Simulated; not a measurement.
# LiPt3, a composed functional: a self-consistent calculation at fixed positions

Program: an electronic-structure code (development build), plane waves with its own PAW datasets. The cell is a known structure type with other elements put in, at an estimated volume, with no exact symmetry. It was generated, and needn't be a real material.

## Input

Lengths are in Å, energies in eV and positions fractional. Keys for the starting density, mixing and convergence are left out.

```yaml
crystal:
  lattice:
    - [3.76913399, -2.033e-05, -4.07e-06]
    - [-2.033e-05, 3.77004355, 0.00012094]
    - [-4.07e-06, 0.00011586, 3.6139978]
  atoms:
    - { symbol: Li, position: [0.99598, 0.970034, 0.063822] }
    - { symbol: Pt, position: [0.539048, 0.582993, 0.983258] }
    - { symbol: Pt, position: [0.019646, 0.421997, 0.493624] }
    - { symbol: Pt, position: [0.43907, 0.022968, 0.4482] }
kpoints:
  mp_grid: { grid: [3, 3, 3], shift: [0, 0, 0] }
magnetization:
  spin_polarized: false
scf:
  occupations: { method: fermi_dirac, width: 0.1472 }
hamiltonian:
  pseudopotentials: { kind: paw }
  xc: { exchange: pbesol, correlation: pbesol, exx: { coeff: 0.062 } }
basis:
  ecutwfc: 420
```

## Result

The hybrid ran on the mesh above. Its free energy and density were then corrected to a 5×5×5 mesh, by adding the change that a PBEsol run showed between the two meshes.

- Free energy: -37381.4912 eV per cell, -9345.3728 eV per atom (its zero depends on the PAW datasets)
- Valence electrons: 57
- k-points at the start of the run: 14
- Spin: not polarised

Electrons near each atom are the smooth valence density's integral over a sphere (radii in Å: Li 1.40, Pt 1.40). The spheres may overlap, only waves up to 11 Å⁻¹ are summed, and the values aren't ionic charges.

| Atom | Electrons |
|---|---|
| Li 1 | 4.28 |
| Pt 2 | 17.40 |
| Pt 3 | 17.57 |
| Pt 4 | 17.71 |

Long-wave Fourier components of the smooth valence density, as its integral over the cell times exp(-iG·r), in electrons:

| h k l | d, Å | Re | Im |
|---|---|---|---|
| 0 1 0 | 3.770 | -7.65 | -1.08 |
| 1 0 0 | 3.769 | -9.48 | -3.21 |
| 0 0 1 | 3.614 | -9.93 | -4.06 |
| 1 -1 0 | 2.666 | -5.19 | 3.04 |
| 1 1 0 | 2.666 | -9.64 | -12.0 |
| 0 1 1 | 2.609 | -8.02 | 6.48 |
| 0 1 -1 | 2.609 | -6.05 | 14.8 |
| 1 0 -1 | 2.609 | -7.10 | 6.04 |
| 1 0 1 | 2.609 | -9.89 | 7.53 |
| 1 -1 -1 | 2.145 | 21.2 | -1.33 |
| 1 1 1 | 2.145 | 19.7 | 1.96 |
| 1 -1 1 | 2.145 | 18.6 | 3.33 |
| 1 1 -1 | 2.145 | 19.7 | -2.89 |
| 0 2 0 | 1.885 | 12.8 | -1.30 |

This state isn't known to be the ground state.
